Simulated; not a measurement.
# Cs2Tm2Mn2Se6, PBEsol: a self-consistent calculation at fixed positions

Program: an electronic-structure code (development build), plane waves with its own PAW datasets. The cell is a known structure type with other elements put in, at an estimated volume. It was generated, and needn't be a real material.

## Input

Lengths are in Å, energies in eV and positions fractional. Keys for the starting density, mixing and convergence are left out.

```yaml
crystal:
  lattice:
    - [4.281577, 0.0, 0.0]
    - [2.140789, -7.893963, 0.0]
    - [0.0, 0.0, -11.275282]
  atoms:
    - { symbol: Cs, position: [0.73992, 0.52016, 0.75] }
    - { symbol: Cs, position: [0.26008, 0.47984, 0.25] }
    - { symbol: Tm, position: [0.0, 0.0, 0.0] }
    - { symbol: Tm, position: [0.0, 0.0, 0.5] }
    - { symbol: Mn, position: [0.46059, 0.07882, 0.75] }
    - { symbol: Mn, position: [0.53941, 0.92118, 0.25] }
    - { symbol: Se, position: [0.37968, 0.24064, 0.94265] }
    - { symbol: Se, position: [0.62032, 0.75936, 0.44265] }
    - { symbol: Se, position: [0.62032, 0.75936, 0.05735] }
    - { symbol: Se, position: [0.37968, 0.24064, 0.55735] }
    - { symbol: Se, position: [0.05425, 0.8915, 0.75] }
    - { symbol: Se, position: [0.94575, 0.1085, 0.25] }
kpoints:
  mp_grid: { grid: [4, 3, 2], shift: [0.0, 0.0, 0.5] }
magnetization:
  spin_polarized: false
scf:
  occupations: { method: fermi_dirac }
  lower_state_search: "off"
hamiltonian:
  pseudopotentials: { kind: paw }
  xc: pbesol
basis:
  ecutwfc: 420
```

## Result

- Free energy: -77055.4862 eV per cell, -6421.2905 eV per atom (its zero depends on the PAW datasets)
- Energy extrapolated to zero smearing: -77054.9338 eV per cell
- Valence electrons: 190
- k-points at the start of the run: 7
- Spin: not polarised

Electrons near each atom are the smooth valence density's integral over a sphere (radii in Å: Cs 1.40, Tm 1.40, Mn 1.40, Se 1.40). The spheres may overlap, only waves up to 11 Å⁻¹ are summed, and the values aren't ionic charges.

| Atom | Electrons |
|---|---|
| Cs 1 | 6.69 |
| Cs 2 | 6.69 |
| Tm 3 | 20.79 |
| Tm 4 | 20.79 |
| Mn 5 | 14.20 |
| Mn 6 | 14.20 |
| Se 7 | 14.98 |
| Se 8 | 14.98 |
| Se 9 | 14.98 |
| Se 10 | 14.98 |
| Se 11 | 14.98 |
| Se 12 | 14.98 |

Long-wave Fourier components of the smooth valence density, as its integral over the cell times exp(-iG·r), in electrons:

| h k l | d, Å | Re | Im |
|---|---|---|---|
| 0 1 0 | 7.894 | 79.7 | 0.00 |
| 0 1 1 | 6.467 | 13.5 | 0.00 |
| 0 1 -1 | 6.467 | -13.5 | 0.00 |
| 0 0 2 | 5.638 | 15.5 | 0.00 |
| 0 1 2 | 4.588 | 8.08 | 0.00 |
| 0 1 -2 | 4.588 | 8.08 | 0.00 |
| 1 0 0 | 4.132 | -0.87 | 0.00 |
| 1 1 0 | 4.132 | -0.87 | 0.00 |
| 0 2 0 | 3.947 | 12.7 | 0.00 |
| 1 0 1 | 3.880 | 17.3 | 0.00 |
| 1 0 -1 | 3.880 | -17.3 | 0.00 |
| 1 1 1 | 3.880 | -17.3 | 0.00 |
| 1 1 -1 | 3.880 | 17.3 | 0.00 |
| 0 2 1 | 3.725 | -0.61 | 0.00 |

This state isn't known to be the ground state.
